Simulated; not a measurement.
# C2Cl4H2, PBE: a self-consistent calculation at fixed positions

Program: an electronic-structure code (development build), plane waves with its own PAW datasets. The system is an isolated atom, molecule or cluster in a periodic box.

## Input

Lengths are in Å, energies in eV and positions fractional. Keys for the starting density, mixing and convergence are left out.

```yaml
crystal:
  lattice:
    - [14.695541, 0.0, 0.0]
    - [0.0, 13.724945, 0.0]
    - [0.0, 0.0, 14.066541]
  atoms:
    - { symbol: C, position: [0.520717358, 0.549808515, 0.506486196] }
    - { symbol: C, position: [0.484195007, 0.450306416, 0.498429011] }
    - { symbol: Cl, position: [0.6311835, 0.540856646, 0.55780648] }
    - { symbol: H, position: [0.480038318, 0.595425019, 0.544213351] }
    - { symbol: Cl, position: [0.535841089, 0.605101666, 0.385308499] }
    - { symbol: Cl, position: [0.459210897, 0.394898334, 0.614691501] }
    - { symbol: Cl, position: [0.3688165, 0.462534414, 0.441958999] }
    - { symbol: H, position: [0.52228134, 0.407215633, 0.448528132] }
kpoints:
  mp_grid: { grid: [1, 1, 1], shift: [0.0, 0.0, 0.0] }
magnetization:
  spin_polarized: false
scf:
  occupations: { method: fermi_dirac }
  lower_state_search: "off"
hamiltonian:
  pseudopotentials: { kind: paw }
  xc: pbe
basis:
  ecutwfc: 420
```

## Result

- Free energy: -4852.7302 eV per cell, -606.5913 eV per atom (its zero depends on the PAW datasets)
- Energy extrapolated to zero smearing: -4852.7302 eV per cell
- Valence electrons: 38
- k-points at the start of the run: 1
- Spin: not polarised

Electrons near each atom are the smooth valence density's integral over a sphere (radii in Å: C 1.06, Cl 1.28, H 0.66). The spheres may overlap, only waves up to 11 Å⁻¹ are summed, and the values aren't ionic charges.

| Atom | Electrons |
|---|---|
| C 1 | 4.45 |
| C 2 | 4.31 |
| Cl 3 | 6.33 |
| H 4 | 0.97 |
| Cl 5 | 6.23 |
| Cl 6 | 6.25 |
| Cl 7 | 6.24 |
| H 8 | 0.89 |

Long-wave Fourier components of the smooth valence density, as its integral over the cell times exp(-iG·r), in electrons:

| h k l | d, Å | Re | Im |
|---|---|---|---|
| 1 0 0 | 14.695 | -32.0 | -0.10 |
| 0 0 1 | 14.066 | -32.4 | 0.04 |
| 0 1 0 | 13.725 | -32.8 | 0.16 |
| 1 0 1 | 10.162 | 25.8 | 0.03 |
| 1 0 -1 | 10.162 | 28.5 | 0.06 |
| 1 1 0 | 10.031 | 22.9 | -0.06 |
| 1 -1 0 | 10.031 | 31.8 | 0.23 |
| 0 1 1 | 9.823 | 32.1 | -0.18 |
| 0 1 -1 | 9.823 | 24.4 | -0.12 |
| 1 1 1 | 8.167 | -22.1 | -0.01 |
| 1 1 -1 | 8.167 | -17.4 | 0.18 |
| 1 -1 1 | 8.167 | -21.6 | -0.05 |
| 1 -1 -1 | 8.167 | -32.7 | -0.30 |
| 2 0 0 | 7.348 | 18.6 | 0.12 |

This state isn't known to be the ground state.
